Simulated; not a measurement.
# Cl2B2O2H10, a composed functional: a self-consistent calculation at fixed positions

Program: an electronic-structure code (development build), plane waves with its own PAW datasets. The cell is a known structure type with other elements put in, then strained and with its atoms displaced. It was generated, and needn't be a real material.

## Input

Lengths are in Å, energies in eV and positions fractional. Keys for the starting density, mixing and convergence are left out.

```yaml
crystal:
  lattice:
    - [3.402425, 3.002361, 0.002046]
    - [3.399797, -2.999387, 0.001372]
    - [-0.004228, -0.000943, -8.40575]
  atoms:
    - { symbol: Cl, position: [0.650694, 0.333942, 0.157655] }
    - { symbol: Cl, position: [0.351013, 0.656874, 0.653555] }
    - { symbol: B, position: [0.851753, 0.146212, 0.975517] }
    - { symbol: B, position: [0.146667, 0.854677, 0.473354] }
    - { symbol: O, position: [0.104683, 0.897626, 0.045919] }
    - { symbol: O, position: [0.884202, 0.095461, 0.548155] }
    - { symbol: H, position: [0.962675, 0.31007, 0.907965] }
    - { symbol: H, position: [0.027928, 0.681312, 0.405487] }
    - { symbol: H, position: [0.681273, 0.024409, 0.906219] }
    - { symbol: H, position: [0.321045, 0.975217, 0.406959] }
    - { symbol: H, position: [0.206369, 0.793434, 0.951919] }
    - { symbol: H, position: [0.787103, 0.205637, 0.449967] }
    - { symbol: H, position: [0.01629, 0.744335, 0.118454] }
    - { symbol: H, position: [0.990479, 0.251853, 0.614077] }
    - { symbol: H, position: [0.248222, 0.982036, 0.112496] }
    - { symbol: H, position: [0.750406, 0.014488, 0.620609] }
kpoints:
  mp_grid: { grid: [4, 4, 2], shift: [0.0, 0.5, 0.5] }
magnetization:
  spin_polarized: false
scf:
  occupations: { method: fermi_dirac }
  lower_state_search: "off"
hamiltonian:
  pseudopotentials: { kind: paw }
  xc: { exchange: slater, correlation: none }
basis:
  ecutwfc: 420
```

## Result

- Free energy: -3515.8421 eV per cell, -219.7401 eV per atom (its zero depends on the PAW datasets)
- Energy extrapolated to zero smearing: -3515.7785 eV per cell
- Valence electrons: 42
- k-points at the start of the run: 16
- Spin: not polarised

Electrons near each atom are the smooth valence density's integral over a sphere (radii in Å: Cl 1.28, B 1.15, O 0.95, H 0.66). The spheres may overlap, only waves up to 11 Å⁻¹ are summed, and the values aren't ionic charges.

| Atom | Electrons |
|---|---|
| Cl 1 | 6.18 |
| Cl 2 | 6.18 |
| B 3 | 3.61 |
| B 4 | 3.50 |
| O 5 | 6.11 |
| O 6 | 6.07 |
| H 7 | 0.85 |
| H 8 | 0.80 |
| H 9 | 0.80 |
| H 10 | 0.80 |
| H 11 | 0.92 |
| H 12 | 0.85 |
| H 13 | 0.84 |
| H 14 | 0.80 |
| H 15 | 1.00 |
| H 16 | 1.01 |

Long-wave Fourier components of the smooth valence density, as its integral over the cell times exp(-iG·r), in electrons:

| h k l | d, Å | Re | Im |
|---|---|---|---|
| 0 0 1 | 8.406 | -0.09 | -0.05 |
| 1 0 0 | 4.502 | 6.88 | 0.36 |
| 0 1 0 | 4.498 | 7.96 | 0.00 |
| 0 0 2 | 4.203 | 10.9 | -12.0 |
| 1 0 -1 | 3.970 | -2.09 | 0.60 |
| 1 0 1 | 3.967 | 2.71 | 0.51 |
| 0 1 -1 | 3.967 | 2.96 | -1.16 |
| 0 1 1 | 3.965 | -2.73 | -1.20 |
| 1 1 0 | 3.401 | 20.7 | 0.71 |
| 1 1 -1 | 3.154 | -0.24 | -0.32 |
| 1 1 1 | 3.152 | 0.38 | -0.29 |
| 1 0 -2 | 3.074 | 9.09 | -0.64 |
| 0 1 -2 | 3.072 | 9.41 | 0.13 |
| 1 0 2 | 3.071 | 9.30 | 0.64 |

This state isn't known to be the ground state.
